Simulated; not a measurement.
# Sm4Au12, PBE: a self-consistent calculation at fixed positions

Program: an electronic-structure code (development build), plane waves with its own PAW datasets. The cell is strained, with displaced atoms. It was generated, and needn't be a real material.

## Input

Lengths are in Å, energies in eV and positions fractional. Keys for the starting density, mixing and convergence are left out.

```yaml
crystal:
  lattice:
    - [6.443991, 4.982257, 0.010533]
    - [-6.460137, 5.003056, 0.004259]
    - [0.002486, 0.007548, 5.081676]
  atoms:
    - { symbol: Sm, position: [0.994646, 0.017409, 0.622384] }
    - { symbol: Sm, position: [0.509525, 0.507007, 0.649453] }
    - { symbol: Sm, position: [0.507943, 0.006375, 0.387807] }
    - { symbol: Sm, position: [0.020334, 0.494758, 0.349067] }
    - { symbol: Au, position: [0.250121, 0.240168, 0.341848] }
    - { symbol: Au, position: [0.741491, 0.748576, 0.348805] }
    - { symbol: Au, position: [0.760839, 0.252002, 0.637315] }
    - { symbol: Au, position: [0.245413, 0.769845, 0.629649] }
    - { symbol: Au, position: [0.638754, 0.398045, 0.16122] }
    - { symbol: Au, position: [0.136839, 0.882866, 0.130841] }
    - { symbol: Au, position: [0.860553, 0.104795, 0.184272] }
    - { symbol: Au, position: [0.361241, 0.605423, 0.180987] }
    - { symbol: Au, position: [0.129056, 0.388802, 0.85061] }
    - { symbol: Au, position: [0.605243, 0.884045, 0.832118] }
    - { symbol: Au, position: [0.376676, 0.141818, 0.861094] }
    - { symbol: Au, position: [0.866295, 0.585636, 0.849864] }
kpoints:
  mp_grid: { grid: [3, 3, 4], shift: [0.0, 0.0, 0.0] }
magnetization:
  spin_polarized: false
scf:
  occupations: { method: fermi_dirac }
  lower_state_search: "off"
hamiltonian:
  pseudopotentials: { kind: paw }
  xc: pbe
basis:
  ecutwfc: 420
```

## Result

- Free energy: -190760.1071 eV per cell, -11922.5067 eV per atom (its zero depends on the PAW datasets)
- Energy extrapolated to zero smearing: -190758.4707 eV per cell
- Valence electrons: 292
- k-points at the start of the run: 19
- Spin: not polarised

Electrons near each atom are the smooth valence density's integral over a sphere (radii in Å: Sm 1.40, Au 1.40). The spheres may overlap, only waves up to 11 Å⁻¹ are summed, and the values aren't ionic charges.

| Atom | Electrons |
|---|---|
| Sm 1 | 13.81 |
| Sm 2 | 13.79 |
| Sm 3 | 13.86 |
| Sm 4 | 13.82 |
| Au 5 | 17.88 |
| Au 6 | 17.85 |
| Au 7 | 17.92 |
| Au 8 | 17.87 |
| Au 9 | 17.90 |
| Au 10 | 17.81 |
| Au 11 | 17.91 |
| Au 12 | 17.89 |
| Au 13 | 17.88 |
| Au 14 | 17.87 |
| Au 15 | 17.85 |
| Au 16 | 17.89 |

Long-wave Fourier components of the smooth valence density, as its integral over the cell times exp(-iG·r), in electrons:

| h k l | d, Å | Re | Im |
|---|---|---|---|
| 0 1 0 | 7.909 | -2.59 | -4.99 |
| 1 0 0 | 7.885 | -1.83 | -0.80 |
| 1 -1 0 | 6.452 | -3.72 | 2.17 |
| 0 0 1 | 5.082 | -3.28 | -4.51 |
| 1 1 0 | 4.993 | -0.39 | -5.69 |
| 0 1 1 | 4.279 | -5.17 | -0.97 |
| 1 0 1 | 4.277 | -0.43 | -6.58 |
| 0 1 -1 | 4.272 | -8.40 | -1.58 |
| 1 0 -1 | 4.266 | 1.92 | -1.68 |
| 1 -1 1 | 3.994 | 4.67 | -26.8 |
| 1 -1 -1 | 3.990 | -1.94 | 9.52 |
| 1 -2 0 | 3.955 | 1.24 | 7.19 |
| 0 2 0 | 3.955 | 6.99 | 0.35 |
| 2 -1 0 | 3.946 | -6.22 | 1.37 |

This state isn't known to be the ground state.
